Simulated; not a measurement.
# B2Pd, a composed functional: a self-consistent calculation at fixed positions

Program: an electronic-structure code (development build), plane waves with its own PAW datasets. The cell is a known structure type with other elements put in, at an estimated volume. It was generated, and needn't be a real material.

## Input

Lengths are in Å, energies in eV and positions fractional. Keys for the starting density, mixing and convergence are left out.

```yaml
crystal:
  lattice:
    - [2.975185, 0.0, 0.0]
    - [-1.487592, 2.576586, 0.0]
    - [0.0, 0.0, 3.335239]
  atoms:
    - { symbol: B, position: [0.3333, 0.6667, 0.5] }
    - { symbol: B, position: [0.6666, 0.3333, 0.5] }
    - { symbol: Pd, position: [0.0, 0.0, 0.0], spin: 1.0 }
kpoints:
  mp_grid: { grid: [7, 7, 5], shift: [0, 0, 0] }
magnetization:
  spin_polarized: true
scf:
  occupations: { method: gaussian, width: 0.0237 }
hamiltonian:
  pseudopotentials: { kind: paw }
  xc: { preset: r2scan0, exx: 0.288 }
basis:
  ecutwfc: 500
```

## Result

- Free energy: -7296.2833 eV per cell, -2432.0944 eV per atom (its zero depends on the PAW datasets)
- Energy extrapolated to zero smearing: -7296.2832 eV per cell
- Valence electrons: 24
- k-points at the start of the run: 48
- Spin: collinear
- Total spin moment of the cell: about 1.1 μB

Electrons near each atom are the smooth valence density's integral over a sphere (radii in Å: B 1.15, Pd 1.40). The spheres may overlap, only waves up to 11 Å⁻¹ are summed, and the values aren't ionic charges. The spin moments are the program's own, from other spheres that don't overlap.

| Atom | Electrons | Spin moment, μB |
|---|---|---|
| B 1 | 3.42 | 0.17 |
| B 2 | 3.42 | 0.17 |
| Pd 3 | 17.70 | 0.57 |

Long-wave Fourier components of the smooth valence density, as its integral over the cell times exp(-iG·r), in electrons:

| h k l | d, Å | Re | Im |
|---|---|---|---|
| 0 0 1 | 3.335 | 9.29 | 0.00 |
| 0 1 0 | 2.577 | 9.12 | 0.00 |
| 1 0 0 | 2.577 | 9.12 | 0.00 |
| 1 -1 0 | 2.577 | 9.12 | 0.00 |
| 0 1 1 | 2.039 | 8.21 | 0.00 |
| 0 1 -1 | 2.039 | 8.21 | 0.00 |
| 1 0 1 | 2.039 | 8.21 | 0.00 |
| 1 0 -1 | 2.039 | 8.21 | 0.00 |
| 1 -1 1 | 2.039 | 8.21 | 0.00 |
| 1 -1 -1 | 2.039 | 8.21 | 0.00 |
| 0 0 2 | 1.668 | 6.04 | 0.00 |
| 1 1 0 | 1.488 | 4.06 | 0.00 |
| 1 -2 0 | 1.488 | 4.06 | 0.00 |
| 2 -1 0 | 1.488 | 4.06 | 0.00 |

This state isn't known to be the ground state.
